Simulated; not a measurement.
# GeAu2O4, PBE: a self-consistent calculation at fixed positions

Program: an electronic-structure code (development build), plane waves with its own PAW datasets. The cell is a known structure type with other elements put in, then strained and with its atoms displaced. It was generated, and needn't be a real material.

## Input

Lengths are in Å, energies in eV and positions fractional. Keys for the starting density, mixing and convergence are left out.

```yaml
crystal:
  lattice:
    - [3.579378, -0.030492, 0.013483]
    - [-1.816096, 3.186992, 0.021125]
    - [0.050628, -2.035686, 8.685346]
  atoms:
    - { symbol: Ge, position: [0.979694, 0.985923, 0.021958] }
    - { symbol: Au, position: [0.224943, 0.376537, 0.661317] }
    - { symbol: Au, position: [0.79795, 0.557823, 0.405575] }
    - { symbol: O, position: [0.108155, 0.171992, 0.356512] }
    - { symbol: O, position: [0.821731, 0.682846, 0.616977] }
    - { symbol: O, position: [0.267925, 0.608052, 0.889911] }
    - { symbol: O, position: [0.777399, 0.395442, 0.157015] }
kpoints:
  mp_grid: { grid: [6, 6, 2], shift: [0.0, 0.0, 0.0] }
magnetization:
  spin_polarized: false
scf:
  occupations: { method: fermi_dirac }
  lower_state_search: "off"
hamiltonian:
  pseudopotentials: { kind: paw }
  xc: pbe
basis:
  ecutwfc: 420
```

## Result

- Free energy: -32851.7817 eV per cell, -4693.1117 eV per atom (its zero depends on the PAW datasets)
- Energy extrapolated to zero smearing: -32851.7144 eV per cell
- Valence electrons: 76
- k-points at the start of the run: 40
- Spin: not polarised

Electrons near each atom are the smooth valence density's integral over a sphere (radii in Å: Ge 1.40, Au 1.40, O 0.95). The spheres may overlap, only waves up to 11 Å⁻¹ are summed, and the values aren't ionic charges.

| Atom | Electrons |
|---|---|
| Ge 1 | 12.36 |
| Au 2 | 18.10 |
| Au 3 | 18.24 |
| O 4 | 5.54 |
| O 5 | 5.79 |
| O 6 | 5.51 |
| O 7 | 5.48 |

Long-wave Fourier components of the smooth valence density, as its integral over the cell times exp(-iG·r), in electrons:

| h k l | d, Å | Re | Im |
|---|---|---|---|
| 0 0 1 | 8.703 | -11.3 | 1.51 |
| 0 0 2 | 4.351 | 8.04 | -2.45 |
| 0 1 -1 | 3.141 | 19.2 | 6.44 |
| 1 -1 0 | 3.118 | 18.6 | -2.70 |
| 0 1 0 | 3.094 | -16.8 | -3.10 |
| 1 0 0 | 3.079 | 20.6 | 1.79 |
| 1 -1 1 | 3.051 | -19.0 | 11.6 |
| 1 0 -1 | 3.001 | -15.7 | -0.04 |
| 0 0 3 | 2.901 | 22.2 | -9.02 |
| 0 1 -2 | 2.832 | 16.4 | 9.83 |
| 1 -1 -1 | 2.832 | 12.1 | 3.49 |
| 1 0 1 | 2.813 | 18.8 | -7.67 |
| 0 1 1 | 2.732 | 16.4 | -2.44 |
| 1 -1 2 | 2.688 | 13.2 | -11.9 |

This state isn't known to be the ground state.
